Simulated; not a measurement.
# Sn4Pr2Ni4, PBE: a self-consistent calculation at fixed positions

Program: an electronic-structure code (development build), plane waves with its own PAW datasets. The cell is disordered. It was generated, and needn't be a real material.

## Input

Lengths are in Å, energies in eV and positions fractional. Keys for the starting density, mixing and convergence are left out.

```yaml
crystal:
  lattice:
    - [5.76205, -0.726603, 0.182279]
    - [0.987614, 6.29291, -0.123854]
    - [0.51546, -1.030196, 5.478218]
  atoms:
    - { symbol: Sn, position: [0.103488, 0.929928, 0.939596] }
    - { symbol: Sn, position: [0.116853, 0.304881, 0.246843] }
    - { symbol: Sn, position: [0.183981, 0.891136, 0.41741] }
    - { symbol: Sn, position: [0.823368, 0.167075, 0.580018] }
    - { symbol: Pr, position: [0.579569, 0.058945, 0.059752] }
    - { symbol: Pr, position: [0.355257, 0.468045, 0.699149] }
    - { symbol: Ni, position: [0.608557, 0.830452, 0.463289] }
    - { symbol: Ni, position: [0.873256, 0.441272, 0.959079] }
    - { symbol: Ni, position: [0.479738, 0.523237, 0.191985] }
    - { symbol: Ni, position: [0.909498, 0.664268, 0.644039] }
kpoints:
  mp_grid: { grid: [3, 3, 4], shift: [0.0, 0.5, 0.5] }
magnetization:
  spin_polarized: false
scf:
  occupations: { method: fermi_dirac }
  lower_state_search: "off"
hamiltonian:
  pseudopotentials: { kind: paw }
  xc: pbe
basis:
  ecutwfc: 420
```

## Result

- Free energy: -61322.8330 eV per cell, -6132.2833 eV per atom (its zero depends on the PAW datasets)
- Energy extrapolated to zero smearing: -61322.3455 eV per cell
- Valence electrons: 154
- k-points at the start of the run: 18
- Spin: not polarised

Electrons near each atom are the smooth valence density's integral over a sphere (radii in Å: Sn 1.40, Pr 1.40, Ni 1.38). The spheres may overlap, only waves up to 11 Å⁻¹ are summed, and the values aren't ionic charges.

| Atom | Electrons |
|---|---|
| Sn 1 | 12.52 |
| Sn 2 | 12.59 |
| Sn 3 | 12.52 |
| Sn 4 | 12.60 |
| Pr 5 | 10.53 |
| Pr 6 | 10.45 |
| Ni 7 | 17.62 |
| Ni 8 | 17.58 |
| Ni 9 | 17.60 |
| Ni 10 | 17.63 |

Long-wave Fourier components of the smooth valence density, as its integral over the cell times exp(-iG·r), in electrons:

| h k l | d, Å | Re | Im |
|---|---|---|---|
| 0 1 0 | 6.249 | -11.0 | 10.6 |
| 1 0 0 | 5.739 | 9.40 | 10.8 |
| 0 0 1 | 5.435 | -7.53 | -3.82 |
| 0 1 -1 | 4.559 | -7.58 | -20.0 |
| 1 1 0 | 4.355 | 0.13 | -10.9 |
| 1 0 1 | 4.288 | -11.6 | 18.8 |
| 1 -1 0 | 4.109 | 2.23 | 2.78 |
| 0 1 1 | 3.757 | -22.0 | -23.1 |
| 1 -1 1 | 3.730 | 11.7 | -29.6 |
| 1 0 -1 | 3.675 | 18.7 | -27.8 |
| 1 1 -1 | 3.429 | 21.8 | -1.58 |
| 1 1 1 | 3.369 | -3.71 | -13.7 |
| 0 2 0 | 3.124 | 15.7 | 16.1 |
| 0 2 -1 | 2.967 | 21.5 | 8.99 |

This state isn't known to be the ground state.
